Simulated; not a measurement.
# Pd5Na, PBEsol: a self-consistent calculation at fixed positions

Program: an electronic-structure code (development build), plane waves with its own PAW datasets. The cell is a known structure type with other elements put in, at an estimated volume. It was generated, and needn't be a real material.

## Input

Lengths are in Å, energies in eV and positions fractional. Keys for the starting density, mixing and convergence are left out.

```yaml
crystal:
  lattice:
    - [2.639896, 4.57243, 0.0]
    - [-2.639896, 4.57243, 0.0]
    - [0.0, 0.0, 4.308919]
  atoms:
    - { symbol: Pd, position: [0.3333, 0.3334, 0.0] }
    - { symbol: Pd, position: [0.6666, 0.6667, 0.0] }
    - { symbol: Pd, position: [0.5, 0.5, 0.5] }
    - { symbol: Pd, position: [0.5, 0.0, 0.5] }
    - { symbol: Pd, position: [0.0, 0.5, 0.5] }
    - { symbol: Na, position: [0.0, 0.0, 0.0] }
kpoints:
  mp_grid: { grid: [4, 4, 4], shift: [0.0, 0.0, 0.5] }
magnetization:
  spin_polarized: false
scf:
  occupations: { method: fermi_dirac }
  lower_state_search: "off"
hamiltonian:
  pseudopotentials: { kind: paw }
  xc: pbesol
basis:
  ecutwfc: 420
```

## Result

- Free energy: -36008.7057 eV per cell, -6001.4509 eV per atom (its zero depends on the PAW datasets)
- Energy extrapolated to zero smearing: -36008.6255 eV per cell
- Valence electrons: 99
- k-points at the start of the run: 14
- Spin: not polarised

Electrons near each atom are the smooth valence density's integral over a sphere (radii in Å: Pd 1.40, Na 1.40). The spheres may overlap, only waves up to 11 Å⁻¹ are summed, and the values aren't ionic charges.

| Atom | Electrons |
|---|---|
| Pd 1 | 17.34 |
| Pd 2 | 17.34 |
| Pd 3 | 17.42 |
| Pd 4 | 17.42 |
| Pd 5 | 17.42 |
| Na 6 | 8.32 |

Long-wave Fourier components of the smooth valence density, as its integral over the cell times exp(-iG·r), in electrons:

| h k l | d, Å | Re | Im |
|---|---|---|---|
| 0 1 0 | 4.572 | -21.8 | 0.00 |
| 1 0 0 | 4.572 | -21.8 | 0.00 |
| 1 1 0 | 4.572 | -21.8 | 0.00 |
| 0 0 1 | 4.309 | -6.83 | 0.00 |
| 0 1 1 | 3.136 | 6.72 | 0.00 |
| 0 1 -1 | 3.136 | 6.72 | 0.00 |
| 1 0 1 | 3.136 | 6.72 | 0.00 |
| 1 0 -1 | 3.136 | 6.72 | 0.00 |
| 1 1 1 | 3.136 | 6.73 | 0.00 |
| 1 1 -1 | 3.136 | 6.73 | 0.00 |
| 1 -1 0 | 2.640 | 16.5 | 0.01 |
| 1 2 0 | 2.640 | 16.5 | -0.01 |
| 2 1 0 | 2.640 | 16.5 | 0.01 |
| 0 2 0 | 2.286 | 23.5 | 0.01 |

This state isn't known to be the ground state.
